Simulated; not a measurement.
# Se2ErRb, PBE: a self-consistent calculation at fixed positions

Program: an electronic-structure code (development build), plane waves with its own PAW datasets. The cell is a known structure type with other elements put in, then strained and with its atoms displaced. It was generated, and needn't be a real material.

## Input

Lengths are in Å, energies in eV and positions fractional. Keys for the starting density, mixing and convergence are left out.

```yaml
crystal:
  lattice:
    - [2.056073, 3.692933, -0.027223]
    - [-2.164214, 3.755369, 0.061675]
    - [-2.295562, 1.310053, 7.829216]
  atoms:
    - { symbol: Se, position: [0.225344, 0.540792, 0.69023] }
    - { symbol: Se, position: [0.748284, 0.483609, 0.298397] }
    - { symbol: Er, position: [0.48806, 0.033131, 0.491443] }
    - { symbol: Rb, position: [0.031596, 0.99476, 0.014468] }
kpoints:
  mp_grid: { grid: [5, 5, 3], shift: [0.0, 0.5, 0.0] }
magnetization:
  spin_polarized: false
scf:
  occupations: { method: fermi_dirac }
  lower_state_search: "off"
hamiltonian:
  pseudopotentials: { kind: paw }
  xc: pbe
basis:
  ecutwfc: 420
```

## Result

- Free energy: -26297.6854 eV per cell, -6574.4213 eV per atom (its zero depends on the PAW datasets)
- Energy extrapolated to zero smearing: -26297.3931 eV per cell
- Valence electrons: 63
- k-points at the start of the run: 38
- Spin: not polarised

Electrons near each atom are the smooth valence density's integral over a sphere (radii in Å: Se 1.40, Er 1.40, Rb 1.40). The spheres may overlap, only waves up to 11 Å⁻¹ are summed, and the values aren't ionic charges.

| Atom | Electrons |
|---|---|
| Se 1 | 15.04 |
| Se 2 | 15.10 |
| Er 3 | 19.89 |
| Rb 4 | 7.48 |

Long-wave Fourier components of the smooth valence density, as its integral over the cell times exp(-iG·r), in electrons:

| h k l | d, Å | Re | Im |
|---|---|---|---|
| 0 0 1 | 7.774 | -22.6 | -2.14 |
| 0 0 2 | 3.887 | 2.27 | -0.59 |
| 0 1 1 | 3.693 | -6.89 | 2.06 |
| 1 1 0 | 3.671 | -8.27 | 1.30 |
| 1 0 0 | 3.564 | -9.19 | -2.03 |
| 1 1 1 | 3.555 | -2.73 | -3.55 |
| 0 1 0 | 3.498 | -3.06 | -1.31 |
| 1 0 -1 | 3.493 | -2.33 | -1.29 |
| 0 1 2 | 3.194 | 39.5 | -2.28 |
| 1 1 -1 | 3.126 | 39.2 | -3.69 |
| 1 0 1 | 3.034 | 38.6 | 3.07 |
| 1 1 2 | 2.922 | 1.11 | -0.07 |
| 1 0 -2 | 2.908 | 1.99 | 0.52 |
| 0 1 -1 | 2.849 | 0.72 | 2.94 |

This state isn't known to be the ground state.
